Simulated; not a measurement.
# SrGe2Cd2, r2SCAN: a self-consistent calculation at fixed positions

Program: an electronic-structure code (development build), plane waves with its own PAW datasets. The cell is a slab in vacuum. It was generated, and needn't be a real material.

## Input

Lengths are in Å, energies in eV and positions fractional. Keys for the starting density, mixing and convergence are left out.

```yaml
crystal:
  lattice:
    - [4.639071, 0.0, 0.0]
    - [-0.015894, 4.617214, 0.0]
    - [0.0, 0.0, 21.10260357]
  atoms:
    - { symbol: Sr, position: [0.34835, 0.37189, 0.55114895] }
    - { symbol: Ge, position: [0.848328, 0.84617, 0.5972061] }
    - { symbol: Ge, position: [0.823096, 0.80041, 0.4795901] }
    - { symbol: Cd, position: [0.845035, 0.321191, 0.40787616] }
    - { symbol: Cd, position: [0.321581, 0.829768, 0.4027939] }
kpoints:
  mp_grid: { grid: [4, 4, 1], shift: [0.0, 0.5, 0.0] }
magnetization:
  spin_polarized: false
scf:
  occupations: { method: fermi_dirac, width: 0.1439 }
  lower_state_search: "off"
hamiltonian:
  pseudopotentials: { kind: paw }
  xc: r2scan
efield:
  axis: 3
  dipole_correction: true
basis:
  ecutwfc: 500
```

## Result

- Free energy: -28696.7260 eV per cell, -5739.3452 eV per atom (its zero depends on the PAW datasets)
- Energy extrapolated to zero smearing: -28696.6297 eV per cell
- Valence electrons: 78
- k-points at the start of the run: 8
- Spin: not polarised

Electrons near each atom are the smooth valence density's integral over a sphere (radii in Å: Sr 1.40, Ge 1.40, Cd 1.40). The spheres may overlap, only waves up to 11 Å⁻¹ are summed, and the values aren't ionic charges.

| Atom | Electrons |
|---|---|
| Sr 1 | 7.94 |
| Ge 2 | 12.72 |
| Ge 3 | 12.94 |
| Cd 4 | 18.67 |
| Cd 5 | 18.63 |

Long-wave Fourier components of the smooth valence density, as its integral over the cell times exp(-iG·r), in electrons:

| h k l | d, Å | Re | Im |
|---|---|---|---|
| 0 0 1 | 21.103 | -67.2 | -12.9 |
| 0 0 2 | 10.551 | 39.3 | 20.9 |
| 0 0 3 | 7.034 | -5.58 | -21.4 |
| 0 0 4 | 5.276 | -21.6 | 15.0 |
| 1 0 0 | 4.639 | 10.3 | 13.5 |
| 0 1 0 | 4.617 | 6.52 | 15.6 |
| 1 0 1 | 4.531 | -12.5 | -11.3 |
| 1 0 -1 | 4.531 | -5.44 | -13.4 |
| 0 1 1 | 4.511 | -7.71 | -12.5 |
| 0 1 -1 | 4.511 | -2.75 | -15.1 |
| 1 0 2 | 4.247 | 9.99 | 8.33 |
| 1 0 -2 | 4.247 | 0.94 | 10.4 |
| 0 1 2 | 4.230 | 5.42 | 7.40 |
| 0 1 -2 | 4.230 | -1.44 | 10.8 |

This state isn't known to be the ground state.
